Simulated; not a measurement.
# La2Ni2O6, a composed functional: a self-consistent calculation at fixed positions

Program: an electronic-structure code (development build), plane waves with its own PAW datasets. The cell is disordered. It was generated, and needn't be a real material.

## Input

Lengths are in Å, energies in eV and positions fractional. Keys for the starting density, mixing and convergence are left out.

```yaml
crystal:
  lattice:
    - [4.715518, 1.168908, 0.40419]
    - [-0.881087, 5.788386, -0.833488]
    - [0.392459, 0.887877, 4.454365]
  atoms:
    - { symbol: La, position: [0.757932, 0.712109, 0.587141] }
    - { symbol: La, position: [0.540558, 0.236418, 0.365813] }
    - { symbol: Ni, position: [0.182495, 0.746872, 0.934198] }
    - { symbol: Ni, position: [0.005637, 0.277182, 0.780211] }
    - { symbol: O, position: [0.816817, 0.997822, 0.951409] }
    - { symbol: O, position: [0.32708, 0.633952, 0.299085] }
    - { symbol: O, position: [0.141684, 0.983518, 0.401649] }
    - { symbol: O, position: [0.406427, 0.443634, 0.914556] }
    - { symbol: O, position: [0.555274, 0.824903, 0.128086] }
    - { symbol: O, position: [0.989085, 0.46512, 0.149829] }
kpoints:
  mp_grid: { grid: [4, 3, 4], shift: [0.5, 0.5, 0.0] }
magnetization:
  spin_polarized: false
scf:
  occupations: { method: fermi_dirac }
  lower_state_search: "off"
hamiltonian:
  pseudopotentials: { kind: paw }
  xc:
    exchange: { pbe: { weight: 1.0, kappa: 0.693, mu: 0.2447 } }
    correlation: lda
basis:
  ecutwfc: 420
```

## Result

- Free energy: -27882.6765 eV per cell, -2788.2676 eV per atom (its zero depends on the PAW datasets)
- Energy extrapolated to zero smearing: -27882.5069 eV per cell
- Valence electrons: 94
- k-points at the start of the run: 24
- Spin: not polarised

Electrons near each atom are the smooth valence density's integral over a sphere (radii in Å: La 1.40, Ni 1.38, O 0.95). The spheres may overlap, only waves up to 11 Å⁻¹ are summed, and the values aren't ionic charges.

| Atom | Electrons |
|---|---|
| La 1 | 8.28 |
| La 2 | 8.22 |
| Ni 3 | 17.59 |
| Ni 4 | 17.49 |
| O 5 | 5.64 |
| O 6 | 5.56 |
| O 7 | 5.51 |
| O 8 | 5.58 |
| O 9 | 5.58 |
| O 10 | 5.60 |

Long-wave Fourier components of the smooth valence density, as its integral over the cell times exp(-iG·r), in electrons:

| h k l | d, Å | Re | Im |
|---|---|---|---|
| 0 1 0 | 5.894 | -5.13 | 6.60 |
| 1 0 0 | 4.753 | 15.0 | -11.1 |
| 0 0 1 | 4.455 | 17.6 | 8.21 |
| 1 1 0 | 3.837 | 10.8 | -2.32 |
| 1 0 1 | 3.653 | 6.93 | 9.05 |
| 0 1 1 | 3.596 | 4.91 | 7.19 |
| 1 -1 0 | 3.576 | -9.53 | 13.7 |
| 0 1 -1 | 3.514 | -12.1 | 11.0 |
| 1 1 1 | 3.215 | 16.7 | 8.71 |
| 1 -1 1 | 3.005 | -22.8 | 14.2 |
| 1 0 -1 | 2.957 | 6.81 | -25.0 |
| 0 2 0 | 2.947 | -20.4 | 6.50 |
| 1 1 -1 | 2.674 | 1.81 | 5.18 |
| 1 -1 -1 | 2.613 | -3.13 | 7.31 |

This state isn't known to be the ground state.
